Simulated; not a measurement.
# P2Ir2Ba, PBE: a self-consistent calculation at fixed positions

Program: an electronic-structure code (development build), plane waves with its own PAW datasets. The cell is strained, with displaced atoms. It was generated, and needn't be a real material.

## Input

Lengths are in Å, energies in eV and positions fractional. Keys for the starting density, mixing and convergence are left out.

```yaml
crystal:
  lattice:
    - [-0.000275, 3.977139, -0.000483]
    - [3.97812, -0.000275, -0.000186]
    - [1.989218, 1.989201, -6.335817]
  atoms:
    - { symbol: P, position: [0.332375, 0.351159, 0.302855] }
    - { symbol: P, position: [0.682072, 0.64051, 0.715808] }
    - { symbol: Ir, position: [0.680972, 0.245279, 0.509108] }
    - { symbol: Ir, position: [0.285587, 0.749517, 0.522695] }
    - { symbol: Ba, position: [0.998082, 0.986433, 0.992282] }
kpoints:
  mp_grid: { grid: [5, 5, 3], shift: [0.0, 0.0, 0.5] }
magnetization:
  spin_polarized: false
scf:
  occupations: { method: fermi_dirac }
  lower_state_search: "off"
hamiltonian:
  pseudopotentials: { kind: paw }
  xc: pbe
basis:
  ecutwfc: 420
```

## Result

- Free energy: -31334.7269 eV per cell, -6266.9454 eV per atom (its zero depends on the PAW datasets)
- Energy extrapolated to zero smearing: -31334.6737 eV per cell
- Valence electrons: 54
- k-points at the start of the run: 38
- Spin: not polarised

Electrons near each atom are the smooth valence density's integral over a sphere (radii in Å: P 1.39, Ir 1.40, Ba 1.40). The spheres may overlap, only waves up to 11 Å⁻¹ are summed, and the values aren't ionic charges.

| Atom | Electrons |
|---|---|
| P 1 | 5.03 |
| P 2 | 5.12 |
| Ir 3 | 16.39 |
| Ir 4 | 16.38 |
| Ba 5 | 7.40 |

Long-wave Fourier components of the smooth valence density, as its integral over the cell times exp(-iG·r), in electrons:

| h k l | d, Å | Re | Im |
|---|---|---|---|
| 0 0 1 | 6.335 | -24.3 | 3.48 |
| 0 1 1 | 3.796 | 0.32 | 0.89 |
| 0 1 0 | 3.795 | 1.90 | 0.34 |
| 1 0 1 | 3.795 | 9.74 | 0.75 |
| 1 0 0 | 3.794 | -5.30 | -0.65 |
| 0 0 2 | 3.168 | 20.6 | -3.35 |
| 0 1 2 | 2.896 | 7.94 | -0.05 |
| 1 0 2 | 2.896 | -1.97 | 0.64 |
| 0 1 -1 | 2.896 | 6.65 | 0.44 |
| 1 0 -1 | 2.895 | 11.6 | 1.04 |
| 1 -1 0 | 2.813 | -11.6 | -2.04 |
| 1 1 1 | 2.812 | -11.3 | -0.20 |
| 1 -1 1 | 2.571 | 18.0 | -0.19 |
| 1 1 2 | 2.571 | 17.4 | -0.68 |

This state isn't known to be the ground state.
